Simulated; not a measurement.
# Pb2Rh4Hf2S8, r2SCAN: a self-consistent calculation at fixed positions

Program: an electronic-structure code (development build), plane waves with its own PAW datasets. The cell is a known structure type with other elements put in, at an estimated volume. It was generated, and needn't be a real material.

## Input

Lengths are in Å, energies in eV and positions fractional. Keys for the starting density, mixing and convergence are left out.

```yaml
crystal:
  lattice:
    - [0.0, 7.71281714, 0.0]
    - [7.25600153, -3.85640906, 0.0]
    - [2.07362506, 0.0, -5.99062656]
  atoms:
    - { symbol: Pb, position: [0.62385, 0.0, 0.75] }
    - { symbol: Pb, position: [0.37615, 0.0, 0.25] }
    - { symbol: Rh, position: [0.62381, 0.4984, 0.76771] }
    - { symbol: Rh, position: [0.12541, 0.5016, 0.73229] }
    - { symbol: Rh, position: [0.37619, 0.5016, 0.23229] }
    - { symbol: Rh, position: [0.87459, 0.4984, 0.26771] }
    - { symbol: Hf, position: [0.1226, 0.0, 0.75] }
    - { symbol: Hf, position: [0.8774, 0.0, 0.25] }
    - { symbol: S, position: [0.2008, 0.1932, 0.9984] }
    - { symbol: S, position: [0.0076, 0.8068, 0.5016] }
    - { symbol: S, position: [0.7992, 0.8068, 0.0016] }
    - { symbol: S, position: [0.9924, 0.1932, 0.4984] }
    - { symbol: S, position: [0.4457, 0.2132, 0.5359] }
    - { symbol: S, position: [0.2325, 0.7868, 0.9641] }
    - { symbol: S, position: [0.5543, 0.7868, 0.4641] }
    - { symbol: S, position: [0.7675, 0.2132, 0.0359] }
kpoints:
  mp_grid: { grid: [3, 3, 3], shift: [0.0, 0.5, 0.5] }
magnetization:
  spin_polarized: false
scf:
  occupations: { method: fermi_dirac }
  lower_state_search: "off"
hamiltonian:
  pseudopotentials: { kind: paw }
  xc: r2scan
basis:
  ecutwfc: 500
```

## Result

- Free energy: -88216.2089 eV per cell, -5513.5131 eV per atom (its zero depends on the PAW datasets)
- Energy extrapolated to zero smearing: -88215.8579 eV per cell
- Valence electrons: 196
- k-points at the start of the run: 10
- Spin: not polarised

Electrons near each atom are the smooth valence density's integral over a sphere (radii in Å: Pb 1.40, Rh 1.40, Hf 1.40, S 1.32). The spheres may overlap, only waves up to 11 Å⁻¹ are summed, and the values aren't ionic charges.

| Atom | Electrons |
|---|---|
| Pb 1 | 12.01 |
| Pb 2 | 12.01 |
| Rh 3 | 15.69 |
| Rh 4 | 15.69 |
| Rh 5 | 15.69 |
| Rh 6 | 15.69 |
| Hf 7 | 24.33 |
| Hf 8 | 24.33 |
| S 9 | 5.51 |
| S 10 | 5.51 |
| S 11 | 5.51 |
| S 12 | 5.51 |
| S 13 | 5.42 |
| S 14 | 5.42 |
| S 15 | 5.42 |
| S 16 | 5.42 |

Long-wave Fourier components of the smooth valence density, as its integral over the cell times exp(-iG·r), in electrons:

| h k l | d, Å | Re | Im |
|---|---|---|---|
| 0 1 0 | 6.857 | 21.6 | 0.00 |
| 1 0 0 | 6.723 | 21.3 | 0.00 |
| 1 -1 0 | 6.723 | 21.3 | 0.00 |
| 1 0 1 | 4.878 | 16.9 | 0.00 |
| 1 -1 -1 | 4.878 | -16.9 | 0.00 |
| 1 0 -1 | 4.154 | -19.1 | 0.00 |
| 1 -1 1 | 4.154 | 19.1 | 0.00 |
| 1 1 0 | 3.932 | 16.5 | 0.00 |
| 1 -2 0 | 3.932 | 16.5 | 0.00 |
| 2 -1 0 | 3.856 | -1.47 | 0.00 |
| 1 1 1 | 3.817 | 19.3 | 0.00 |
| 1 -2 -1 | 3.817 | -19.3 | 0.00 |
| 0 2 0 | 3.428 | 80.8 | 0.00 |
| 2 0 0 | 3.361 | 1.48 | 0.00 |

This state isn't known to be the ground state.
